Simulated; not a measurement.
# Ru4Al4, a composed functional: a self-consistent calculation at fixed positions

Program: an electronic-structure code (development build), plane waves with its own PAW datasets. The cell is a crystal's, with a point defect. It was generated, and needn't be a real material.

## Input

Lengths are in Å, energies in eV and positions fractional. Keys for the starting density, mixing and convergence are left out.

```yaml
crystal:
  lattice:
    - [3.021154, 0.010401, -2.99444]
    - [0.010845, 6.03208, -0.009956]
    - [3.027778, 0.000445, 3.001064]
  atoms:
    - { symbol: Ru, position: [0.013457, 0.229766, 0.507079] }
    - { symbol: Al, position: [0.000386, 0.756918, 0.498142] }
    - { symbol: Ru, position: [0.500389, 0.242226, 0.001827] }
    - { symbol: Ru, position: [0.504471, 0.750697, 0.011054] }
    - { symbol: Al, position: [0.985984, 0.005722, 0.980814] }
    - { symbol: Al, position: [0.991476, 0.490304, 0.002466] }
    - { symbol: Al, position: [0.511765, 0.995845, 0.497496] }
    - { symbol: Ru, position: [0.492994, 0.493134, 0.492058] }
kpoints:
  mp_grid: { grid: [4, 3, 4], shift: [0.0, 0.5, 0.0] }
magnetization:
  spin_polarized: false
scf:
  occupations: { method: gaussian, width: 0.0123 }
  lower_state_search: "off"
hamiltonian:
  pseudopotentials: { kind: paw }
  xc:
    exchange: { pbe: { weight: 1.0, kappa: 0.694, mu: 0.2233 } }
    correlation: pbe
basis:
  ecutwfc: 420
```

## Result

- Free energy: -25667.3703 eV per cell, -3208.4213 eV per atom (its zero depends on the PAW datasets)
- Energy extrapolated to zero smearing: -25667.3701 eV per cell
- Valence electrons: 76
- k-points at the start of the run: 26
- Spin: not polarised

Electrons near each atom are the smooth valence density's integral over a sphere (radii in Å: Ru 1.40, Al 1.40). The spheres may overlap, only waves up to 11 Å⁻¹ are summed, and the values aren't ionic charges.

| Atom | Electrons |
|---|---|
| Ru 1 | 15.43 |
| Al 2 | 2.45 |
| Ru 3 | 15.40 |
| Ru 4 | 15.37 |
| Al 5 | 2.70 |
| Al 6 | 2.49 |
| Al 7 | 2.68 |
| Ru 8 | 15.33 |

Long-wave Fourier components of the smooth valence density, as its integral over the cell times exp(-iG·r), in electrons:

| h k l | d, Å | Re | Im |
|---|---|---|---|
| 0 1 0 | 6.032 | -9.27 | -12.6 |
| 0 0 1 | 4.263 | 0.04 | -0.94 |
| 1 0 0 | 4.253 | -21.9 | -0.90 |
| 1 1 0 | 3.484 | 9.61 | -9.17 |
| 0 1 1 | 3.482 | 10.3 | 11.0 |
| 0 1 -1 | 3.481 | 8.03 | 9.57 |
| 1 -1 0 | 3.468 | 12.0 | 10.1 |
| 1 0 1 | 3.024 | -18.4 | 3.43 |
| 0 2 0 | 3.016 | -18.0 | -2.47 |
| 1 0 -1 | 2.998 | -18.3 | -0.18 |
| 1 1 1 | 2.708 | -9.55 | 7.31 |
| 1 -1 1 | 2.700 | -10.4 | -8.51 |
| 1 1 -1 | 2.688 | -9.33 | 7.91 |
| 1 -1 -1 | 2.681 | -10.5 | -7.87 |

This state isn't known to be the ground state.
